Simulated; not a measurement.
# Mg3Ga3Y3, PBE: a self-consistent calculation at fixed positions

Program: an electronic-structure code (development build), plane waves with its own PAW datasets. The cell is a known structure type with other elements put in, then strained and with its atoms displaced. It was generated, and needn't be a real material.

## Input

Lengths are in Å, energies in eV and positions fractional. Keys for the starting density, mixing and convergence are left out.

```yaml
crystal:
  lattice:
    - [3.617632, 6.380949, 0.086151]
    - [-3.319246, 6.208676, 0.106286]
    - [-0.012216, 0.067406, 4.384832]
  atoms:
    - { symbol: Mg, position: [0.250423, 0.739511, 0.585146] }
    - { symbol: Mg, position: [0.760593, 0.011888, 0.46278] }
    - { symbol: Mg, position: [0.007415, 0.239779, 0.488273] }
    - { symbol: Ga, position: [0.04702, 0.954867, 0.962753] }
    - { symbol: Ga, position: [0.30328, 0.369183, 0.492839] }
    - { symbol: Ga, position: [0.626735, 0.700968, 0.565166] }
    - { symbol: "Y", position: [0.578403, 0.425117, 0.945276] }
    - { symbol: "Y", position: [0.42179, 0.002889, 0.007646] }
    - { symbol: "Y", position: [0.0116, 0.563027, 0.021008] }
kpoints:
  mp_grid: { grid: [3, 3, 4], shift: [0.0, 0.0, 0.0] }
magnetization:
  spin_polarized: false
scf:
  occupations: { method: fermi_dirac }
  lower_state_search: "off"
hamiltonian:
  pseudopotentials: { kind: paw }
  xc: pbe
basis:
  ecutwfc: 420
```

## Result

- Free energy: -28668.6771 eV per cell, -3185.4086 eV per atom (its zero depends on the PAW datasets)
- Energy extrapolated to zero smearing: -28668.6399 eV per cell
- Valence electrons: 102
- k-points at the start of the run: 19
- Spin: not polarised

Electrons near each atom are the smooth valence density's integral over a sphere (radii in Å: Mg 1.40, Ga 1.40, Y 1.40). The spheres may overlap, only waves up to 11 Å⁻¹ are summed, and the values aren't ionic charges.

| Atom | Electrons |
|---|---|
| Mg 1 | 9.45 |
| Mg 2 | 8.98 |
| Mg 3 | 9.04 |
| Ga 4 | 12.22 |
| Ga 5 | 12.24 |
| Ga 6 | 12.23 |
| Y 7 | 8.94 |
| Y 8 | 8.94 |
| Y 9 | 8.92 |

Long-wave Fourier components of the smooth valence density, as its integral over the cell times exp(-iG·r), in electrons:

| h k l | d, Å | Re | Im |
|---|---|---|---|
| 1 1 0 | 6.287 | 4.11 | 0.12 |
| 1 0 0 | 6.199 | 1.83 | -7.28 |
| 0 1 0 | 5.949 | 1.37 | 4.46 |
| 0 0 1 | 4.383 | -11.8 | 9.26 |
| 2 1 0 | 3.666 | 14.7 | -0.71 |
| 1 1 1 | 3.649 | 10.9 | 6.38 |
| 1 0 1 | 3.594 | 8.23 | -4.67 |
| 0 1 1 | 3.564 | -1.48 | 0.38 |
| 1 0 -1 | 3.563 | 4.46 | 2.46 |
| 1 1 -1 | 3.545 | 0.47 | -8.59 |
| 1 2 0 | 3.512 | 14.9 | 2.55 |
| 0 1 -1 | 3.495 | 14.8 | 4.66 |
| 1 -1 0 | 3.465 | 11.8 | 8.72 |
| 2 2 0 | 3.143 | 3.72 | 2.24 |

This state isn't known to be the ground state.
